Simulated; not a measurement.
# Se2ScRb, r2SCAN: a self-consistent calculation at fixed positions

Program: an electronic-structure code (development build), plane waves with its own PAW datasets. The cell is a known structure type with other elements put in, at an estimated volume, with no exact symmetry. It was generated, and needn't be a real material.

## Input

Lengths are in Å, energies in eV and positions fractional. Keys for the starting density, mixing and convergence are left out.

```yaml
crystal:
  lattice:
    - [2.03720662, 3.56030565, -0.00692606]
    - [-2.04630036, 3.56555543, -0.00048347]
    - [-0.00899565, -2.38327282, 7.61060995]
  atoms:
    - { symbol: Se, position: [0.133366, 0.319257, 0.709539] }
    - { symbol: Se, position: [0.798123, 0.675992, 0.290519] }
    - { symbol: Sc, position: [0.547871, 0.525678, 0.501295] }
    - { symbol: Rb, position: [0.943291, 0.982707, 0.026479] }
kpoints:
  mp_grid: { grid: [5, 5, 3], shift: [0.5, 0.0, 0.0] }
magnetization:
  spin_polarized: false
scf:
  occupations: { method: fermi_dirac }
  lower_state_search: "off"
hamiltonian:
  pseudopotentials: { kind: paw }
  xc: r2scan
basis:
  ecutwfc: 500
```

## Result

- Free energy: -16381.1860 eV per cell, -4095.2965 eV per atom (its zero depends on the PAW datasets)
- Energy extrapolated to zero smearing: -16381.1860 eV per cell
- Valence electrons: 52
- k-points at the start of the run: 38
- Spin: not polarised

Electrons near each atom are the smooth valence density's integral over a sphere (radii in Å: Se 1.40, Sc 1.40, Rb 1.40). The spheres may overlap, only waves up to 11 Å⁻¹ are summed, and the values aren't ionic charges.

| Atom | Electrons |
|---|---|
| Se 1 | 15.15 |
| Se 2 | 15.18 |
| Sc 3 | 9.45 |
| Rb 4 | 7.53 |

Long-wave Fourier components of the smooth valence density, as its integral over the cell times exp(-iG·r), in electrons:

| h k l | d, Å | Re | Im |
|---|---|---|---|
| 0 0 1 | 7.608 | -9.72 | -1.19 |
| 0 0 2 | 3.804 | -9.50 | -1.86 |
| 1 1 -1 | 3.521 | 2.15 | 7.08 |
| 0 1 0 | 3.506 | -12.5 | 1.53 |
| 1 0 0 | 3.495 | 9.69 | 6.42 |
| 1 1 0 | 3.399 | -12.5 | -6.36 |
| 0 1 -1 | 3.385 | -6.58 | -0.01 |
| 1 0 -1 | 3.384 | -11.6 | -4.52 |
| 1 1 -2 | 3.025 | 28.0 | 4.87 |
| 0 1 1 | 3.015 | 32.0 | -0.97 |
| 1 0 1 | 3.002 | 25.3 | 2.26 |
| 1 1 1 | 2.806 | 4.83 | 5.41 |
| 1 0 -2 | 2.802 | -2.88 | 4.09 |
| 0 1 -2 | 2.799 | 14.7 | 2.72 |

This state isn't known to be the ground state.
